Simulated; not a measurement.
# BiC, r2SCAN: a self-consistent calculation at fixed positions

Program: an electronic-structure code (development build), plane waves with its own PAW datasets. The cell is a known structure type with other elements put in, at an estimated volume. It was generated, and needn't be a real material.

## Input

Lengths are in Å, energies in eV and positions fractional. Keys for the starting density, mixing and convergence are left out.

```yaml
crystal:
  lattice:
    - [4.043937, 0.0, 0.0]
    - [0.0, 4.043937, 0.0]
    - [0.0, 0.0, 4.043937]
  atoms:
    - { symbol: Bi, position: [0.0, 0.0, 0.0] }
    - { symbol: C, position: [0.5, 0.5, 0.5] }
kpoints:
  mp_grid: { grid: [5, 5, 5], shift: [0.5, 0.5, 0.5] }
magnetization:
  spin_polarized: false
scf:
  occupations: { method: fermi_dirac, width: 0.0323 }
  lower_state_search: "off"
hamiltonian:
  pseudopotentials: { kind: paw }
  xc: r2scan
basis:
  ecutwfc: 500
```

## Result

- Free energy: -12655.2742 eV per cell, -6327.6371 eV per atom (its zero depends on the PAW datasets)
- Energy extrapolated to zero smearing: -12655.2676 eV per cell
- Valence electrons: 19
- k-points at the start of the run: 10
- Spin: not polarised

Electrons near each atom are the smooth valence density's integral over a sphere (radii in Å: Bi 1.40, C 1.06). The spheres may overlap, only waves up to 11 Å⁻¹ are summed, and the values aren't ionic charges.

| Atom | Electrons |
|---|---|
| Bi 1 | 12.47 |
| C 2 | 2.90 |

Long-wave Fourier components of the smooth valence density, as its integral over the cell times exp(-iG·r), in electrons:

| h k l | d, Å | Re | Im |
|---|---|---|---|
| 0 0 1 | 4.044 | 7.20 | 0.00 |
| 0 1 0 | 4.044 | 7.20 | 0.00 |
| 1 0 0 | 4.044 | 7.20 | 0.00 |
| 0 1 1 | 2.860 | 9.38 | 0.00 |
| 0 1 -1 | 2.860 | 9.38 | 0.00 |
| 1 0 1 | 2.860 | 9.38 | 0.00 |
| 1 0 -1 | 2.860 | 9.38 | 0.00 |
| 1 1 0 | 2.860 | 9.38 | 0.00 |
| 1 -1 0 | 2.860 | 9.38 | 0.00 |
| 1 1 1 | 2.335 | 4.36 | 0.00 |
| 1 1 -1 | 2.335 | 4.36 | 0.00 |
| 1 -1 1 | 2.335 | 4.36 | 0.00 |
| 1 -1 -1 | 2.335 | 4.36 | 0.00 |
| 0 0 2 | 2.022 | 5.54 | 0.00 |

This state isn't known to be the ground state.
